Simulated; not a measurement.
# Cu5Re5, r2SCAN +U: a self-consistent calculation at fixed positions

Program: an electronic-structure code (development build), plane waves with its own PAW datasets. The cell is a slab in vacuum. It was generated, and needn't be a real material.

## Input

Lengths are in Å, energies in eV and positions fractional. Keys for the starting density, mixing and convergence are left out.

```yaml
crystal:
  lattice:
    - [8.385581, 0.0, 0.0]
    - [0.147931, 6.276211, 0.0]
    - [0.0, 0.0, 18.98443476]
  atoms:
    - { symbol: Cu, position: [0.969092, 0.030962, 0.44773522], spin: 1.0 }
    - { symbol: Cu, position: [0.14213, 0.322186, 0.47975403], spin: -1.0 }
    - { symbol: Cu, position: [0.456131, 0.950852, 0.53510204], spin: 1.0 }
    - { symbol: Cu, position: [0.178143, 0.936304, 0.54909736], spin: -1.0 }
    - { symbol: Cu, position: [0.456467, 0.31136, 0.46762454], spin: 1.0 }
    - { symbol: Re, position: [0.284951, 0.614512, 0.5136915], spin: -2.0 }
    - { symbol: Re, position: [0.640021, 0.573061, 0.50929675], spin: 2.0 }
    - { symbol: Re, position: [0.995896, 0.694579, 0.49268204], spin: -2.0 }
    - { symbol: Re, position: [0.685828, 0.074787, 0.46861812], spin: 2.0 }
    - { symbol: Re, position: [0.910216, 0.206783, 0.55226478], spin: -2.0 }
kpoints:
  mp_grid: { grid: [2, 3, 1], shift: [0.0, 0.5, 0.0] }
magnetization:
  spin_polarized: true
scf:
  occupations: { method: fermi_dirac }
hamiltonian:
  pseudopotentials: { kind: paw }
  xc: r2scan
  hubbard:
    projectors: all-electron-ortho-atomic
    sites:
      - { species: Cu, l: d, u: 2.18, j: 0.9 }
      - { species: Re, l: d, u: 1.72, j: 0.69 }
efield:
  axis: 3
  dipole_correction: true
  amplitude: 0.123
basis:
  ecutwfc: 500
```

## Result

- Free energy: -87530.0906 eV per cell, -8753.0091 eV per atom (its zero depends on the PAW datasets)
- Energy extrapolated to zero smearing: -87529.9977 eV per cell
- Valence electrons: 170
- k-points at the start of the run: 4
- Spin: collinear
- Total spin moment of the cell: about 0.0 μB

Electrons near each atom are the smooth valence density's integral over a sphere (radii in Å: Cu 1.40, Re 1.40). The spheres may overlap, only waves up to 11 Å⁻¹ are summed, and the values aren't ionic charges. The spin moments are the program's own, from other spheres that don't overlap.

| Atom | Electrons | Spin moment, μB |
|---|---|---|
| Cu 1 | 19.04 | -0.06 |
| Cu 2 | 18.81 | -0.12 |
| Cu 3 | 18.57 | 0.00 |
| Cu 4 | 18.85 | -0.08 |
| Cu 5 | 18.80 | 0.07 |
| Re 6 | 13.64 | -1.62 |
| Re 7 | 13.09 | 2.52 |
| Re 8 | 13.52 | 0.68 |
| Re 9 | 13.44 | 0.94 |
| Re 10 | 13.34 | -2.06 |

Long-wave Fourier components of the smooth valence density, as its integral over the cell times exp(-iG·r), in electrons:

| h k l | d, Å | Re | Im |
|---|---|---|---|
| 0 0 1 | 18.984 | -164 | 0.82 |
| 0 0 2 | 9.492 | 147 | -1.19 |
| 1 0 0 | 8.383 | 10.4 | -19.6 |
| 1 0 1 | 7.669 | -4.10 | 17.5 |
| 1 0 -1 | 7.669 | -14.2 | 21.1 |
| 0 0 3 | 6.328 | -121 | 0.80 |
| 1 0 2 | 6.284 | -3.74 | -14.7 |
| 1 0 -2 | 6.284 | 15.0 | -21.9 |
| 0 1 0 | 6.276 | 25.5 | -15.3 |
| 0 1 1 | 5.959 | -30.6 | 17.4 |
| 0 1 -1 | 5.959 | -15.8 | 11.4 |
| 0 1 2 | 5.235 | 31.1 | -17.7 |
| 0 1 -2 | 5.235 | 2.30 | -6.10 |
| 1 1 0 | 5.082 | 18.6 | 3.15 |

This state isn't known to be the ground state.
